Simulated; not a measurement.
# V2O4, RPBE with spin-orbit coupling: a self-consistent calculation at fixed positions

Program: an electronic-structure code (development build), plane waves with its own PAW datasets. The cell is strained, with displaced atoms. It was generated, and needn't be a real material.

## Input

Lengths are in Å, energies in eV and positions fractional. Keys for the starting density, mixing and convergence are left out.

```yaml
crystal:
  lattice:
    - [4.433284, 0.055129, 0.033177]
    - [0.055129, 4.486283, -0.046102]
    - [0.02078, -0.028876, 2.715424]
  atoms:
    - { symbol: V, position: [0.994217, 0.979094, 0.015825], spin: 2, spin_axis: [0.00765, -0.01063, 0.99991] }
    - { symbol: V, position: [0.493357, 0.487669, 0.460031], spin: 2, spin_axis: [0.00765, -0.01063, 0.99991] }
    - { symbol: O, position: [0.3076, 0.317486, 0.942033] }
    - { symbol: O, position: [0.215372, 0.814798, 0.439765] }
    - { symbol: O, position: [0.715263, 0.650205, 0.008392] }
    - { symbol: O, position: [0.816908, 0.194708, 0.560724] }
kpoints:
  mp_grid: { grid: [4, 4, 7], shift: [0.0, 0.0, 0.5] }
magnetization:
  noncollinear: true
  spin_orbit: true
scf:
  occupations: { method: cold, width: 0.0102 }
hamiltonian:
  pseudopotentials: { kind: paw_fr }
  xc: rpbe
basis:
  ecutwfc: 420
```

## Result

- Free energy: -8112.7878 eV per cell, -1352.1313 eV per atom (its zero depends on the PAW datasets)
- Energy extrapolated to zero smearing: -8112.7877 eV per cell
- Valence electrons: 50
- k-points at the start of the run: 112
- Spin: spinor wavefunctions
- Total spin moment of the cell: about (0.5, 0.1, 1.9) μB

Electrons near each atom are the smooth valence density's integral over a sphere (radii in Å: V 1.40, O 0.95). The spheres may overlap, only waves up to 11 Å⁻¹ are summed, and the values aren't ionic charges. The spin moments are the program's own, under a smooth weight round each atom that overlaps its neighbours', so an atom can show some of a neighbour's spin and they needn't add up to the total.

| Atom | Electrons | Spin moment (x, y, z), μB |
|---|---|---|
| V 1 | 14.21 | 0.23, 0.06, 0.95 |
| V 2 | 14.58 | 0.20, 0.04, 0.81 |
| O 3 | 5.88 | 0.04, 0.01, 0.17 |
| O 4 | 5.91 | 0.05, 0.01, 0.21 |
| O 5 | 5.86 | 0.04, 0.01, 0.17 |
| O 6 | 5.86 | 0.04, 0.01, 0.18 |

Long-wave Fourier components of the smooth valence density, as its integral over the cell times exp(-iG·r), in electrons:

| h k l | d, Å | Re | Im |
|---|---|---|---|
| 0 1 0 | 4.484 | -1.44 | -0.11 |
| 1 0 0 | 4.432 | 0.29 | -0.15 |
| 1 1 0 | 3.192 | 19.8 | 1.06 |
| 1 -1 0 | 3.114 | 18.6 | -2.12 |
| 0 0 1 | 2.715 | 0.52 | -1.39 |
| 0 1 -1 | 2.345 | 3.13 | 0.79 |
| 1 0 1 | 2.331 | 7.77 | 1.94 |
| 0 1 1 | 2.301 | 10.7 | 1.79 |
| 1 0 -1 | 2.299 | 10.0 | 0.27 |
| 0 2 0 | 2.242 | 4.13 | 2.29 |
| 2 0 0 | 2.216 | 1.56 | 2.96 |
| 1 -1 1 | 2.073 | 8.80 | -2.74 |
| 1 1 -1 | 2.072 | -9.14 | 3.53 |
| 1 1 1 | 2.064 | -10.7 | -1.90 |

This state isn't known to be the ground state.
